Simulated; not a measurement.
# Cr2P4, HSE06: a self-consistent calculation at fixed positions

Program: an electronic-structure code (development build), plane waves with its own PAW datasets. The cell is a known structure type with other elements put in, then strained and with its atoms displaced. It was generated, and needn't be a real material.

## Input

Lengths are in Å, energies in eV and positions fractional. Keys for the starting density, mixing and convergence are left out.

```yaml
crystal:
  lattice:
    - [4.83664, -0.075644, -0.038381]
    - [-0.087389, 5.758698, -0.002637]
    - [-0.021923, -0.001304, 2.753408]
  atoms:
    - { symbol: Cr, position: [0.027708, 0.994894, 0.003985], spin: 3.0 }
    - { symbol: Cr, position: [0.497043, 0.49198, 0.489033], spin: 3.0 }
    - { symbol: P, position: [0.171778, 0.389205, 0.944799] }
    - { symbol: P, position: [0.787462, 0.587787, 0.013236] }
    - { symbol: P, position: [0.653728, 0.139176, 0.451324] }
    - { symbol: P, position: [0.355427, 0.869063, 0.470759] }
kpoints:
  mp_grid: { grid: [4, 3, 6], shift: [0, 0, 0] }
magnetization:
  spin_polarized: true
scf:
  occupations: { method: methfessel_paxton, width: 0.1206 }
hamiltonian:
  pseudopotentials: { kind: paw }
  xc: hse06
basis:
  ecutwfc: 420
```

## Result

- Free energy: -9777.1511 eV per cell, -1629.5252 eV per atom (its zero depends on the PAW datasets)
- Energy extrapolated to zero smearing: -9777.1511 eV per cell
- Valence electrons: 48
- k-points at the start of the run: 38
- Spin: collinear
- Total spin moment of the cell: about 4.0 μB

Electrons near each atom are the smooth valence density's integral over a sphere (radii in Å: Cr 1.40, P 1.39). The spheres may overlap, only waves up to 11 Å⁻¹ are summed, and the values aren't ionic charges. The spin moments are the program's own, from other spheres that don't overlap.

| Atom | Electrons | Spin moment, μB |
|---|---|---|
| Cr 1 | 13.95 | 2.17 |
| Cr 2 | 15.17 | 1.25 |
| P 3 | 5.21 | -0.03 |
| P 4 | 5.51 | -0.03 |
| P 5 | 5.08 | -0.06 |
| P 6 | 5.25 | -0.05 |

Long-wave Fourier components of the smooth valence density, as the integral over the cell of the density times exp(-iG·r), in electrons:

| h k l | d, Å | Re | Im |
|---|---|---|---|
| 0 1 0 | 5.757 | -1.17 | -0.79 |
| 1 0 0 | 4.835 | -1.85 | -1.85 |
| 1 -1 0 | 3.760 | 17.4 | -2.49 |
| 1 1 0 | 3.647 | 18.0 | -1.70 |
| 0 2 0 | 2.878 | 18.9 | 1.68 |
| 0 0 1 | 2.753 | -0.06 | -1.18 |
| 1 -2 0 | 2.507 | -3.62 | -1.22 |
| 0 1 -1 | 2.485 | 13.1 | 0.79 |
| 0 1 1 | 2.482 | 13.4 | 0.37 |
| 1 2 0 | 2.440 | 3.58 | -1.49 |
| 2 0 0 | 2.417 | 13.4 | -2.80 |
| 1 0 -1 | 2.409 | 17.1 | -1.87 |
| 1 0 1 | 2.376 | 17.7 | -0.39 |
| 2 -1 0 | 2.254 | 1.56 | -2.36 |

This state isn't known to be the ground state.
